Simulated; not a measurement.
# H4S2, a composed functional: a self-consistent calculation at fixed positions

Program: an electronic-structure code (development build), plane waves with its own PAW datasets. The cell is strained, with displaced atoms. It was generated, and needn't be a real material.

## Input

Lengths are in Å, energies in eV and positions fractional. Keys for the starting density, mixing and convergence are left out.

```yaml
crystal:
  lattice:
    - [-2.765042, -0.042758, 2.78689]
    - [2.740362, -0.016347, 2.76221]
    - [0.026411, 5.581165, -0.059105]
  atoms:
    - { symbol: H, position: [0.00562, 0.444289, 0.249938] }
    - { symbol: H, position: [0.516371, 0.995061, 0.739605] }
    - { symbol: H, position: [0.942833, 0.548618, 0.733995] }
    - { symbol: H, position: [0.487498, 0.034097, 0.267267] }
    - { symbol: S, position: [0.950117, 0.941303, 0.040289] }
    - { symbol: S, position: [0.471959, 0.451869, 0.463494] }
kpoints:
  mp_grid: { grid: [5, 5, 3], shift: [0.0, 0.5, 0.5] }
magnetization:
  spin_polarized: false
scf:
  occupations: { method: fermi_dirac, width: 0.0784 }
  lower_state_search: "off"
hamiltonian:
  pseudopotentials: { kind: paw }
  xc: { exchange: { rpw86: 0.15, pbe: 0.85 }, correlation: pbesol }
basis:
  ecutwfc: 420
```

## Result

- Free energy: -1870.6997 eV per cell, -311.7833 eV per atom (its zero depends on the PAW datasets)
- Energy extrapolated to zero smearing: -1870.6936 eV per cell
- Valence electrons: 16
- k-points at the start of the run: 38
- Spin: not polarised

Electrons near each atom are the smooth valence density's integral over a sphere (radii in Å: H 0.66, S 1.32). The spheres may overlap, only waves up to 11 Å⁻¹ are summed, and the values aren't ionic charges.

| Atom | Electrons |
|---|---|
| H 1 | 0.41 |
| H 2 | 0.39 |
| H 3 | 0.40 |
| H 4 | 0.44 |
| S 5 | 4.87 |
| S 6 | 4.90 |

Long-wave Fourier components of the smooth valence density, as the integral over the cell of the density times exp(-iG·r), in electrons:

| h k l | d, Å | Re | Im |
|---|---|---|---|
| 0 0 1 | 5.580 | -0.21 | -2.21 |
| 1 0 0 | 3.925 | -0.16 | 0.72 |
| 0 1 0 | 3.891 | -0.02 | 0.05 |
| 1 0 -1 | 3.244 | 5.59 | 1.39 |
| 0 1 -1 | 3.204 | 5.50 | 1.84 |
| 0 1 1 | 3.179 | 4.62 | 1.78 |
| 1 0 1 | 3.178 | 5.03 | 1.22 |
| 0 0 2 | 2.790 | 1.96 | -0.14 |
| 1 1 0 | 2.774 | 1.61 | 2.41 |
| 1 -1 0 | 2.752 | 2.48 | -0.63 |
| 1 1 -1 | 2.505 | -0.45 | 0.90 |
| 1 -1 -1 | 2.478 | -0.07 | 0.89 |
| 1 1 1 | 2.463 | 0.30 | -0.39 |
| 1 -1 1 | 2.459 | 0.26 | -0.53 |

This state isn't known to be the ground state.
